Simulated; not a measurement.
# Ta3B4, a composed functional: a self-consistent calculation at fixed positions

Program: an electronic-structure code (development build), plane waves with its own PAW datasets. The cell is strained, with displaced atoms. It was generated, and needn't be a real material.

## Input

Lengths are in Å, energies in eV and positions fractional. Keys for the starting density, mixing and convergence are left out.

```yaml
crystal:
  lattice:
    - [-0.049592, -0.034921, 3.355264]
    - [3.268923, 0.005544, -0.052127]
    - [1.671054, 7.24448, -1.781793]
  atoms:
    - { symbol: Ta, position: [0.552084, 0.043486, 0.005979] }
    - { symbol: B, position: [0.384718, 0.581888, 0.758283] }
    - { symbol: B, position: [0.597397, 0.511825, 0.234533] }
    - { symbol: Ta, position: [0.193599, 0.801948, 0.374116] }
    - { symbol: Ta, position: [0.804174, 0.189051, 0.648758] }
    - { symbol: B, position: [0.969418, 0.558512, 0.908292] }
    - { symbol: B, position: [0.032679, 0.39731, 0.106997] }
kpoints:
  mp_grid: { grid: [6, 6, 3], shift: [0.0, 0.5, 0.0] }
magnetization:
  spin_polarized: false
scf:
  occupations: { method: fermi_dirac }
  lower_state_search: "off"
hamiltonian:
  pseudopotentials: { kind: paw }
  xc:
    exchange: { pbe: { weight: 1.0, kappa: 1.155, mu: 0.1669 } }
    correlation: pbe
basis:
  ecutwfc: 420
```

## Result

- Free energy: -30202.8069 eV per cell, -4314.6867 eV per atom (its zero depends on the PAW datasets)
- Energy extrapolated to zero smearing: -30202.7662 eV per cell
- Valence electrons: 51
- k-points at the start of the run: 54
- Spin: not polarised

Electrons near each atom are the smooth valence density's integral over a sphere (radii in Å: Ta 1.40, B 1.15). The spheres may overlap, only waves up to 11 Å⁻¹ are summed, and the values aren't ionic charges.

| Atom | Electrons |
|---|---|
| Ta 1 | 11.79 |
| B 2 | 3.01 |
| B 3 | 3.07 |
| Ta 4 | 11.24 |
| Ta 5 | 11.26 |
| B 6 | 3.53 |
| B 7 | 3.63 |

Long-wave Fourier components of the smooth valence density, as the integral over the cell of the density times exp(-iG·r), in electrons:

| h k l | d, Å | Re | Im |
|---|---|---|---|
| 0 0 1 | 7.223 | 1.22 | 0.44 |
| 0 0 2 | 3.611 | 3.18 | -0.54 |
| 1 0 -1 | 3.282 | 0.96 | 2.76 |
| 1 0 0 | 3.252 | -1.29 | 2.26 |
| 0 1 1 | 3.189 | 9.78 | -2.55 |
| 0 1 0 | 3.185 | 6.18 | -1.33 |
| 1 0 -2 | 2.780 | -14.4 | -0.09 |
| 1 0 1 | 2.725 | -13.2 | 2.84 |
| 0 1 2 | 2.708 | -5.44 | -1.39 |
| 0 1 -1 | 2.700 | -5.84 | -2.78 |
| 0 0 3 | 2.408 | 11.9 | -2.26 |
| 1 -1 -1 | 2.377 | 3.86 | 1.23 |
| 1 1 0 | 2.305 | 4.93 | 2.28 |
| 1 -1 -2 | 2.269 | -11.1 | -0.83 |

This state isn't known to be the ground state.
